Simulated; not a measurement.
# Al3Y3Ge2Ir, r2SCAN: a self-consistent calculation at fixed positions

Program: an electronic-structure code (development build), plane waves with its own PAW datasets. The cell is a known structure type with other elements put in, at an estimated volume. It was generated, and needn't be a real material.

## Input

Lengths are in Å, energies in eV and positions fractional. Keys for the starting density, mixing and convergence are left out.

```yaml
crystal:
  lattice:
    - [7.013757, 0.0, 0.0]
    - [0.0, 7.013757, 0.0]
    - [0.0, 0.0, 4.195778]
  atoms:
    - { symbol: Al, position: [0.2268, 0.0, 0.5] }
    - { symbol: Al, position: [0.7732, 0.7732, 0.5] }
    - { symbol: Al, position: [0.0, 0.2268, 0.5] }
    - { symbol: "Y", position: [0.5963, 0.0, 0.0] }
    - { symbol: "Y", position: [0.4037, 0.4037, 0.0] }
    - { symbol: "Y", position: [0.0, 0.5963, 0.0] }
    - { symbol: Ge, position: [0.33333, 0.66667, 0.5] }
    - { symbol: Ge, position: [0.66667, 0.33333, 0.5] }
    - { symbol: Ir, position: [0.0, 0.0, 0.0] }
kpoints:
  mp_grid: { grid: [3, 3, 4], shift: [0.0, 0.0, 0.5] }
magnetization:
  spin_polarized: false
scf:
  occupations: { method: fermi_dirac }
  lower_state_search: "off"
hamiltonian:
  pseudopotentials: { kind: paw }
  xc: r2scan
basis:
  ecutwfc: 500
```

## Result

- Free energy: -33756.4145 eV per cell, -3750.7127 eV per atom (its zero depends on the PAW datasets)
- Energy extrapolated to zero smearing: -33756.3186 eV per cell
- Valence electrons: 87
- k-points at the start of the run: 8
- Spin: not polarised

Electrons near each atom are the smooth valence density's integral over a sphere (radii in Å: Al 1.40, Y 1.40, Ge 1.40, Ir 1.40). The spheres may overlap, only waves up to 11 Å⁻¹ are summed, and the values aren't ionic charges.

| Atom | Electrons |
|---|---|
| Al 1 | 2.27 |
| Al 2 | 1.99 |
| Al 3 | 2.27 |
| Y 4 | 8.89 |
| Y 5 | 8.94 |
| Y 6 | 8.89 |
| Ge 7 | 13.02 |
| Ge 8 | 13.02 |
| Ir 9 | 15.99 |

Long-wave Fourier components of the smooth valence density, as its integral over the cell times exp(-iG·r), in electrons:

| h k l | d, Å | Re | Im |
|---|---|---|---|
| 0 1 0 | 7.014 | -0.63 | 0.04 |
| 1 0 0 | 7.014 | -0.63 | 0.04 |
| 1 1 0 | 4.960 | 26.7 | 13.8 |
| 1 -1 0 | 4.960 | -1.01 | 0.00 |
| 0 0 1 | 4.196 | 7.57 | 0.00 |
| 0 1 1 | 3.601 | 17.2 | 0.08 |
| 0 1 -1 | 3.601 | 17.2 | 0.08 |
| 1 0 1 | 3.601 | 17.2 | 0.08 |
| 1 0 -1 | 3.601 | 17.2 | 0.08 |
| 0 2 0 | 3.507 | 10.5 | -0.01 |
| 2 0 0 | 3.507 | 10.5 | -0.01 |
| 1 1 1 | 3.203 | -16.1 | 12.8 |
| 1 1 -1 | 3.203 | -16.1 | 12.8 |
| 1 -1 1 | 3.203 | 16.3 | 0.00 |

This state isn't known to be the ground state.
